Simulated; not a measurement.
# Cs2Co2Cl6, a composed functional +U: a self-consistent calculation at fixed positions

Program: an electronic-structure code (development build), plane waves with its own PAW datasets. The cell is a slab in vacuum. It was generated, and needn't be a real material.

## Input

Lengths are in Å, energies in eV and positions fractional. Keys for the starting density, mixing and convergence are left out.

```yaml
crystal:
  lattice:
    - [5.945763, 0.0, 0.0]
    - [0.522355, -7.446909, 0.0]
    - [0.0, 0.0, 22.60289427]
  atoms:
    - { symbol: Cs, position: [0.810777, 0.970342, 0.52439606] }
    - { symbol: Cs, position: [0.255053, 0.456038, 0.42308354] }
    - { symbol: Co, position: [0.014898, 0.490059, 0.62017607], spin: 3.0 }
    - { symbol: Co, position: [0.512812, 0.484894, 0.62394197], spin: 3.0 }
    - { symbol: Cl, position: [0.254372, 0.95519, 0.41172162] }
    - { symbol: Cl, position: [0.712329, 0.196266, 0.3782187] }
    - { symbol: Cl, position: [0.269696, 0.655915, 0.57811901] }
    - { symbol: Cl, position: [0.769621, 0.434506, 0.54114555] }
    - { symbol: Cl, position: [0.271748, 0.227304, 0.57156884] }
    - { symbol: Cl, position: [0.729106, 0.712344, 0.37605804] }
kpoints:
  mp_grid: { grid: [3, 3, 1], shift: [0.0, 0.0, 0.0] }
magnetization:
  spin_polarized: true
scf:
  occupations: { method: gaussian, width: 0.0578 }
hamiltonian:
  pseudopotentials: { kind: paw }
  xc: { exchange: { slater: 0.19, rpw86: 0.81 }, correlation: pbesol }
  hubbard:
    projectors: all-electron-ortho-atomic
    sites: [{ species: Co, l: d, u_eff: 3.06 }]
efield:
  axis: 3
  dipole_correction: true
basis:
  ecutwfc: 420
```

## Result

- Free energy: -28145.2027 eV per cell, -2814.5203 eV per atom (its zero depends on the PAW datasets)
- Energy extrapolated to zero smearing: -28145.1971 eV per cell
- Valence electrons: 94
- k-points at the start of the run: 5
- Spin: collinear
- Total spin moment of the cell: about 2.6 μB

Electrons near each atom are the smooth valence density's integral over a sphere (radii in Å: Cs 1.40, Co 1.39, Cl 1.28). The spheres may overlap, only waves up to 11 Å⁻¹ are summed, and the values aren't ionic charges. The spin moments are the program's own, from other spheres that don't overlap.

| Atom | Electrons | Spin moment, μB |
|---|---|---|
| Cs 1 | 6.64 | 0.00 |
| Cs 2 | 6.64 | 0.00 |
| Co 3 | 16.18 | 1.90 |
| Co 4 | 16.24 | 1.85 |
| Cl 5 | 5.96 | -0.53 |
| Cl 6 | 5.96 | -0.53 |
| Cl 7 | 6.33 | 0.03 |
| Cl 8 | 6.19 | 0.01 |
| Cl 9 | 6.14 | 0.05 |
| Cl 10 | 5.95 | -0.56 |

Long-wave Fourier components of the smooth valence density, as its integral over the cell times exp(-iG·r), in electrons:

| h k l | d, Å | Re | Im |
|---|---|---|---|
| 0 0 1 | 22.603 | -75.6 | 15.2 |
| 0 0 2 | 11.301 | 30.7 | -23.4 |
| 0 0 3 | 7.534 | 16.5 | 21.3 |
| 0 1 0 | 7.447 | -33.2 | -4.83 |
| 0 1 1 | 7.073 | 26.8 | -19.8 |
| 0 1 -1 | 7.073 | 21.4 | 28.1 |
| 0 1 2 | 6.218 | -6.22 | 31.9 |
| 0 1 -2 | 6.218 | 1.91 | -36.8 |
| 1 0 0 | 5.931 | -0.99 | -0.93 |
| 1 0 1 | 5.737 | 5.12 | 2.80 |
| 1 0 -1 | 5.737 | -5.18 | 0.28 |
| 0 0 4 | 5.651 | -43.3 | -10.9 |
| 0 1 3 | 5.296 | -16.2 | -25.5 |
| 0 1 -3 | 5.296 | -23.5 | 26.4 |

This state isn't known to be the ground state.
